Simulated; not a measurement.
# Fe2Cr4S8, r2SCAN: a self-consistent calculation at fixed positions

Program: an electronic-structure code (development build), plane waves with its own PAW datasets. The cell is strained, with displaced atoms. It was generated, and needn't be a real material.

## Input

Lengths are in Å, energies in eV and positions fractional. Keys for the starting density, mixing and convergence are left out.

```yaml
crystal:
  lattice:
    - [-0.010856, 4.997069, 5.041852]
    - [4.991628, -0.029038, 5.060033]
    - [4.942462, 4.966085, 0.020128]
  atoms:
    - { symbol: Fe, position: [0.010718, 0.003465, 0.024567] }
    - { symbol: Fe, position: [0.252281, 0.269329, 0.228651] }
    - { symbol: Cr, position: [0.634992, 0.623514, 0.638712] }
    - { symbol: Cr, position: [0.111547, 0.614977, 0.628669] }
    - { symbol: Cr, position: [0.632415, 0.622643, 0.110339] }
    - { symbol: Cr, position: [0.618654, 0.118815, 0.630794] }
    - { symbol: S, position: [0.372317, 0.380471, 0.386822] }
    - { symbol: S, position: [0.392682, 0.874967, 0.874129] }
    - { symbol: S, position: [0.413696, 0.36775, 0.828046] }
    - { symbol: S, position: [0.890305, 0.388623, 0.845962] }
    - { symbol: S, position: [0.820554, 0.394325, 0.404166] }
    - { symbol: S, position: [0.873129, 0.856053, 0.869179] }
    - { symbol: S, position: [0.377602, 0.863067, 0.378297] }
    - { symbol: S, position: [0.877911, 0.867453, 0.401985] }
kpoints:
  mp_grid: { grid: [3, 3, 3], shift: [0.5, 0.0, 0.5] }
magnetization:
  spin_polarized: false
scf:
  occupations: { method: fermi_dirac }
  lower_state_search: "off"
hamiltonian:
  pseudopotentials: { kind: paw }
  xc: r2scan
basis:
  ecutwfc: 500
```

## Result

- Free energy: -29750.7327 eV per cell, -2125.0523 eV per atom (its zero depends on the PAW datasets)
- Energy extrapolated to zero smearing: -29750.3635 eV per cell
- Valence electrons: 136
- k-points at the start of the run: 14
- Spin: not polarised

Electrons near each atom are the smooth valence density's integral over a sphere (radii in Å: Fe 1.40, Cr 1.40, S 1.32). The spheres may overlap, only waves up to 11 Å⁻¹ are summed, and the values aren't ionic charges.

| Atom | Electrons |
|---|---|
| Fe 1 | 15.76 |
| Fe 2 | 15.51 |
| Cr 3 | 13.42 |
| Cr 4 | 13.50 |
| Cr 5 | 13.28 |
| Cr 6 | 13.53 |
| S 7 | 5.44 |
| S 8 | 5.50 |
| S 9 | 5.49 |
| S 10 | 5.54 |
| S 11 | 5.41 |
| S 12 | 5.36 |
| S 13 | 5.29 |
| S 14 | 5.55 |

Long-wave Fourier components of the smooth valence density, as its integral over the cell times exp(-iG·r), in electrons:

| h k l | d, Å | Re | Im |
|---|---|---|---|
| 0 1 0 | 5.814 | -6.58 | 3.88 |
| 1 0 0 | 5.786 | -3.99 | 5.25 |
| 1 1 1 | 5.769 | -2.51 | -11.9 |
| 0 0 1 | 5.738 | -2.55 | 6.12 |
| 1 1 0 | 5.041 | -3.42 | 0.58 |
| 1 0 1 | 4.996 | -3.77 | -4.45 |
| 0 1 1 | 4.972 | 0.81 | -2.59 |
| 1 2 1 | 3.554 | 24.2 | -2.64 |
| 2 1 1 | 3.549 | 24.8 | -5.31 |
| 0 1 -1 | 3.548 | 24.4 | 1.73 |
| 1 -1 0 | 3.546 | 24.8 | -3.10 |
| 1 0 -1 | 3.526 | 25.4 | -0.20 |
| 1 1 2 | 3.503 | 24.2 | -1.89 |
| 1 2 0 | 3.043 | 28.3 | 21.5 |

This state isn't known to be the ground state.
